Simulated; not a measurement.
# Sb2Au2Sc2, r2SCAN: a self-consistent calculation at fixed positions

Program: an electronic-structure code (development build), plane waves with its own PAW datasets. The cell is a known structure type with other elements put in, then strained and with its atoms displaced. It was generated, and needn't be a real material.

## Input

Lengths are in Å, energies in eV and positions fractional. Keys for the starting density, mixing and convergence are left out.

```yaml
crystal:
  lattice:
    - [2.186523, 3.794192, 0.003396]
    - [-2.19268, 3.797747, 0.001269]
    - [0.003865, 0.004895, 7.973022]
  atoms:
    - { symbol: Sb, position: [0.389076, 0.294163, 0.242005] }
    - { symbol: Sb, position: [0.66257, 0.67249, 0.738182] }
    - { symbol: Au, position: [0.281765, 0.357891, 0.738073] }
    - { symbol: Au, position: [0.698343, 0.64468, 0.242147] }
    - { symbol: Sc, position: [0.03572, 0.999711, 0.993179] }
    - { symbol: Sc, position: [0.973445, 0.059805, 0.514738] }
kpoints:
  mp_grid: { grid: [5, 5, 3], shift: [0.0, 0.0, 0.0] }
magnetization:
  spin_polarized: false
scf:
  occupations: { method: fermi_dirac }
  lower_state_search: "off"
hamiltonian:
  pseudopotentials: { kind: paw }
  xc: r2scan
basis:
  ecutwfc: 500
```

## Result

- Free energy: -43608.9749 eV per cell, -7268.1625 eV per atom (its zero depends on the PAW datasets)
- Energy extrapolated to zero smearing: -43608.9135 eV per cell
- Valence electrons: 90
- k-points at the start of the run: 38
- Spin: not polarised

Electrons near each atom are the smooth valence density's integral over a sphere (radii in Å: Sb 1.40, Au 1.40, Sc 1.40). The spheres may overlap, only waves up to 11 Å⁻¹ are summed, and the values aren't ionic charges.

| Atom | Electrons |
|---|---|
| Sb 1 | 13.44 |
| Sb 2 | 13.52 |
| Au 3 | 18.24 |
| Au 4 | 18.17 |
| Sc 5 | 9.32 |
| Sc 6 | 9.37 |

Long-wave Fourier components of the smooth valence density, as its integral over the cell times exp(-iG·r), in electrons:

| h k l | d, Å | Re | Im |
|---|---|---|---|
| 0 0 1 | 7.973 | -0.75 | 1.29 |
| 0 0 2 | 3.986 | -34.5 | -7.01 |
| 0 1 0 | 3.796 | -10.8 | -3.44 |
| 1 1 0 | 3.796 | -11.8 | -3.59 |
| 1 0 0 | 3.791 | -6.27 | 1.36 |
| 1 1 1 | 3.429 | -2.76 | -1.50 |
| 0 1 -1 | 3.428 | -1.55 | 3.90 |
| 0 1 1 | 3.427 | 3.42 | 1.59 |
| 1 1 -1 | 3.426 | 3.63 | 0.89 |
| 1 0 1 | 3.425 | 10.3 | 2.84 |
| 1 0 -1 | 3.421 | -10.5 | -7.05 |
| 1 1 2 | 2.751 | 31.3 | -0.17 |
| 0 1 -2 | 2.749 | 30.9 | -3.54 |
| 1 0 2 | 2.749 | 27.4 | -0.41 |

This state isn't known to be the ground state.
